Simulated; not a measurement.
# Bi2CO5, PBEsol: a self-consistent calculation at fixed positions

Program: an electronic-structure code (development build), plane waves with its own PAW datasets. The cell matches entry 9004677 of the Crystallography Open Database, at 0.987 times its volume per atom.

## Input

Lengths are in Å, energies in eV and positions fractional. Keys for the starting density, mixing and convergence are left out.

```yaml
crystal:
  lattice:
    - [0.0, 3.844671, 0.0]
    - [3.847657, 0.0, 0.0]
    - [1.923829, 1.922335, -6.80682]
  atoms:
    - { symbol: Bi, position: [0.0, 0.0, 0.0] }
    - { symbol: Bi, position: [0.68433, 0.68433, 0.63134] }
    - { symbol: C, position: [0.338, 0.338, 0.324] }
    - { symbol: O, position: [0.604, 0.104, 0.792] }
    - { symbol: O, position: [0.102, 0.602, 0.796] }
    - { symbol: O, position: [0.591, 0.305, 0.39] }
    - { symbol: O, position: [0.019, 0.305, 0.39] }
    - { symbol: O, position: [0.443, 0.443, 0.114] }
kpoints:
  mp_grid: { grid: [5, 5, 3], shift: [0.0, 0.0, 0.5] }
magnetization:
  spin_polarized: false
scf:
  occupations: { method: fermi_dirac, width: 0.1044 }
  lower_state_search: "off"
hamiltonian:
  pseudopotentials: { kind: paw }
  xc: pbesol
basis:
  ecutwfc: 420
```

## Result

- Free energy: -27528.3395 eV per cell, -3441.0424 eV per atom (its zero depends on the PAW datasets)
- Energy extrapolated to zero smearing: -27528.3188 eV per cell
- Valence electrons: 64
- k-points at the start of the run: 38
- Spin: not polarised

Electrons near each atom are the smooth valence density's integral over a sphere (radii in Å: Bi 1.40, C 1.06, O 0.95). The spheres may overlap, only waves up to 11 Å⁻¹ are summed, and the values aren't ionic charges.

| Atom | Electrons |
|---|---|
| Bi 1 | 12.54 |
| Bi 2 | 12.80 |
| C 3 | 6.45 |
| O 4 | 5.67 |
| O 5 | 5.66 |
| O 6 | 6.19 |
| O 7 | 6.19 |
| O 8 | 5.74 |

Long-wave Fourier components of the smooth valence density, as its integral over the cell times exp(-iG·r), in electrons:

| h k l | d, Å | Re | Im |
|---|---|---|---|
| 0 0 1 | 6.807 | 1.22 | 6.34 |
| 0 1 0 | 3.703 | -3.78 | -4.68 |
| 0 1 1 | 3.703 | -3.78 | 4.68 |
| 1 0 1 | 3.700 | 0.45 | -6.97 |
| 1 0 0 | 3.700 | 0.45 | 6.97 |
| 0 0 2 | 3.403 | 1.15 | 2.66 |
| 0 1 2 | 2.935 | 22.2 | 2.03 |
| 0 1 -1 | 2.935 | 22.2 | -2.03 |
| 1 0 2 | 2.933 | 13.2 | 7.60 |
| 1 0 -1 | 2.933 | 13.2 | -7.60 |
| 1 1 1 | 2.720 | 9.89 | 0.00 |
| 1 -1 0 | 2.720 | 9.89 | 0.00 |
| 1 1 0 | 2.526 | 3.35 | 5.85 |
| 1 1 2 | 2.526 | 3.35 | -5.85 |

This state isn't known to be the ground state.
